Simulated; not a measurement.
# PtSbMn, a composed functional: a self-consistent calculation at fixed positions

Program: an electronic-structure code (development build), plane waves with its own PAW datasets. The cell matches entry 1538786 of the Crystallography Open Database, at 0.973 times its volume per atom.

## Input

Lengths are in Å, energies in eV and positions fractional. Keys for the starting density, mixing and convergence are left out.

```yaml
crystal:
  lattice:
    - [0.0, 3.072297, 3.072297]
    - [3.072297, 0.0, 3.072297]
    - [3.072297, 3.072297, 0.0]
  atoms:
    - { symbol: Pt, position: [0.25, 0.25, 0.25] }
    - { symbol: Sb, position: [0.0, 0.0, 0.0] }
    - { symbol: Mn, position: [0.5, 0.5, 0.5], spin: 3.15 }
  symmetry: { detect: false, time_reversal: true }
kpoints:
  mp_grid: { grid: [5, 5, 5], shift: [0, 0, 0] }
magnetization:
  spin_polarized: true
scf:
  occupations: { method: fermi_dirac }
hamiltonian:
  pseudopotentials: { kind: paw }
  xc: { preset: r2scan0, exx: 0.357 }
basis:
  ecutwfc: 500
```

## Result

- Free energy: -22935.5517 eV per cell, -7645.1839 eV per atom (its zero depends on the PAW datasets)
- Energy extrapolated to zero smearing: -22935.5488 eV per cell
- Valence electrons: 48
- k-points at the start of the run: 63
- Spin: collinear
- Total spin moment of the cell: about 4.5 μB

Electrons near each atom are the smooth valence density's integral over a sphere (radii in Å: Pt 1.40, Sb 1.40, Mn 1.40). The spheres may overlap, only waves up to 11 Å⁻¹ are summed, and the values aren't ionic charges. The spin moments are the program's own, from other spheres that don't overlap.

| Atom | Electrons | Spin moment, μB |
|---|---|---|
| Pt 1 | 17.40 | 0.08 |
| Sb 2 | 13.24 | -0.07 |
| Mn 3 | 14.07 | 4.44 |

Long-wave Fourier components of the smooth valence density, as its integral over the cell times exp(-iG·r), in electrons:

| h k l | d, Å | Re | Im |
|---|---|---|---|
| 0 0 1 | 3.548 | -1.25 | -12.5 |
| 0 1 0 | 3.548 | -1.25 | -12.5 |
| 1 0 0 | 3.548 | -1.25 | -12.5 |
| 1 1 1 | 3.548 | -1.25 | 12.5 |
| 0 1 1 | 3.072 | 8.31 | 0.00 |
| 1 0 1 | 3.072 | 8.31 | 0.00 |
| 1 1 0 | 3.072 | 8.31 | 0.00 |
| 0 1 -1 | 2.172 | 21.9 | 0.00 |
| 1 0 -1 | 2.172 | 21.9 | 0.00 |
| 1 1 2 | 2.172 | 21.9 | 0.00 |
| 1 2 1 | 2.172 | 21.9 | 0.00 |
| 1 -1 0 | 2.172 | 21.9 | 0.00 |
| 2 1 1 | 2.172 | 21.9 | 0.00 |
| 0 1 2 | 1.853 | -1.68 | 5.41 |

This state isn't known to be the ground state.
